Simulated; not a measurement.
# Pt, PBE: a self-consistent calculation at fixed positions

Program: an electronic-structure code (development build), plane waves with its own PAW datasets. The system is an isolated atom, molecule or cluster in a periodic box.

## Input

Lengths are in Å, energies in eV and positions fractional. Keys for the starting density, mixing and convergence are left out.

```yaml
crystal:
  lattice:
    - [9.649531, 0.0, 0.0]
    - [0.0, 6.529341, 0.0]
    - [0.0, 0.0, 6.971361]
  atoms:
    - { symbol: Pt, position: [0.231345, 0.820601, 0.156308] }
kpoints:
  mp_grid: { grid: [1, 1, 1], shift: [0.0, 0.0, 0.0] }
magnetization:
  spin_polarized: false
scf:
  occupations: { method: fermi_dirac }
  lower_state_search: "off"
hamiltonian:
  pseudopotentials: { kind: paw }
  xc: pbe
basis:
  ecutwfc: 420
```

## Result

- Free energy: -12517.4673 eV per cell, -12517.4673 eV per atom (its zero depends on the PAW datasets)
- Energy extrapolated to zero smearing: -12517.2581 eV per cell
- Valence electrons: 18
- k-points at the start of the run: 1
- Spin: not polarised

Electrons near each atom are the smooth valence density's integral over a sphere (radii in Å: Pt 1.40). The spheres may overlap, only waves up to 11 Å⁻¹ are summed, and the values aren't ionic charges.

| Atom | Electrons |
|---|---|
| Pt 1 | 16.47 |

Long-wave Fourier components of the smooth valence density, as its integral over the cell times exp(-iG·r), in electrons:

| h k l | d, Å | Re | Im |
|---|---|---|---|
| 1 0 0 | 9.649 | 1.99 | -16.9 |
| 0 0 1 | 6.971 | 9.00 | -13.5 |
| 0 1 0 | 6.529 | 6.85 | 14.4 |
| 1 0 1 | 5.651 | -11.7 | -9.99 |
| 1 0 -1 | 5.651 | 13.7 | -6.99 |
| 1 1 0 | 5.408 | 14.4 | -4.87 |
| 1 -1 0 | 5.408 | -12.9 | -8.08 |
| 2 0 0 | 4.825 | -14.2 | -3.39 |
| 0 1 1 | 4.766 | 14.4 | 2.10 |
| 0 1 -1 | 4.766 | -7.44 | 12.4 |
| 1 1 1 | 4.273 | 3.58 | -13.3 |
| 1 1 -1 | 4.273 | 11.0 | 8.43 |
| 1 -1 1 | 4.273 | -12.6 | 5.65 |
| 1 -1 -1 | 4.273 | -0.39 | -13.8 |

This state isn't known to be the ground state.
